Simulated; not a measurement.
# Ir4Tb2Si4, r2SCAN: a self-consistent calculation at fixed positions

Program: an electronic-structure code (development build), plane waves with its own PAW datasets. The cell is a known structure type with other elements put in, at an estimated volume. It was generated, and needn't be a real material.

## Input

Lengths are in Å, energies in eV and positions fractional. Keys for the starting density, mixing and convergence are left out.

```yaml
crystal:
  lattice:
    - [4.12520564, 0.0, 0.0]
    - [0.0, 4.12520564, 0.0]
    - [0.0, 0.0, 9.84700237]
  atoms:
    - { symbol: Ir, position: [0.75, 0.25, 0.0] }
    - { symbol: Ir, position: [0.25, 0.75, 0.0] }
    - { symbol: Ir, position: [0.25, 0.25, 0.626] }
    - { symbol: Ir, position: [0.75, 0.75, 0.374] }
    - { symbol: Tb, position: [0.25, 0.25, 0.252] }
    - { symbol: Tb, position: [0.75, 0.75, 0.748] }
    - { symbol: Si, position: [0.75, 0.25, 0.5] }
    - { symbol: Si, position: [0.25, 0.75, 0.5] }
    - { symbol: Si, position: [0.25, 0.25, 0.867] }
    - { symbol: Si, position: [0.75, 0.75, 0.133] }
kpoints:
  mp_grid: { grid: [4, 4, 2], shift: [0.0, 0.0, 0.0] }
magnetization:
  spin_polarized: false
scf:
  occupations: { method: fermi_dirac }
  lower_state_search: standard
hamiltonian:
  pseudopotentials: { kind: paw }
  xc: r2scan
basis:
  ecutwfc: 500
```

## Result

- Free energy: -70264.7546 eV per cell, -7026.4755 eV per atom (its zero depends on the PAW datasets)
- Energy extrapolated to zero smearing: -70264.6006 eV per cell
- Valence electrons: 122
- k-points at the start of the run: 20 (the crystal's symmetry wasn't imposed)
- Spin: not polarised

Electrons near each atom are the smooth valence density's integral over a sphere (radii in Å: Ir 1.40, Tb 1.40, Si 1.40). The spheres may overlap, only waves up to 11 Å⁻¹ are summed, and the values aren't ionic charges.

| Atom | Electrons |
|---|---|
| Ir 1 | 16.23 |
| Ir 2 | 16.23 |
| Ir 3 | 16.46 |
| Ir 4 | 16.46 |
| Tb 5 | 16.79 |
| Tb 6 | 16.79 |
| Si 7 | 3.91 |
| Si 8 | 3.91 |
| Si 9 | 4.02 |
| Si 10 | 4.02 |

Long-wave Fourier components of the smooth valence density, as its integral over the cell times exp(-iG·r), in electrons:

| h k l | d, Å | Re | Im |
|---|---|---|---|
| 0 0 1 | 9.847 | 6.78 | 0.00 |
| 0 0 2 | 4.923 | 1.11 | 0.00 |
| 1 0 0 | 4.125 | 0.02 | 0.00 |
| 0 1 1 | 3.805 | -7.10 | 0.00 |
| 0 1 -1 | 3.805 | 7.10 | 0.00 |
| 1 0 1 | 3.805 | -7.10 | 0.00 |
| 1 0 -1 | 3.805 | 7.10 | 0.00 |
| 0 0 3 | 3.282 | 33.5 | 0.00 |
| 0 1 2 | 3.162 | -18.0 | 0.00 |
| 0 1 -2 | 3.162 | 18.0 | 0.00 |
| 1 0 2 | 3.162 | -18.0 | 0.00 |
| 1 0 -2 | 3.162 | 18.0 | 0.00 |
| 1 1 0 | 2.917 | -22.6 | 0.00 |
| 1 -1 0 | 2.917 | 22.6 | 0.00 |

This state isn't known to be the ground state.
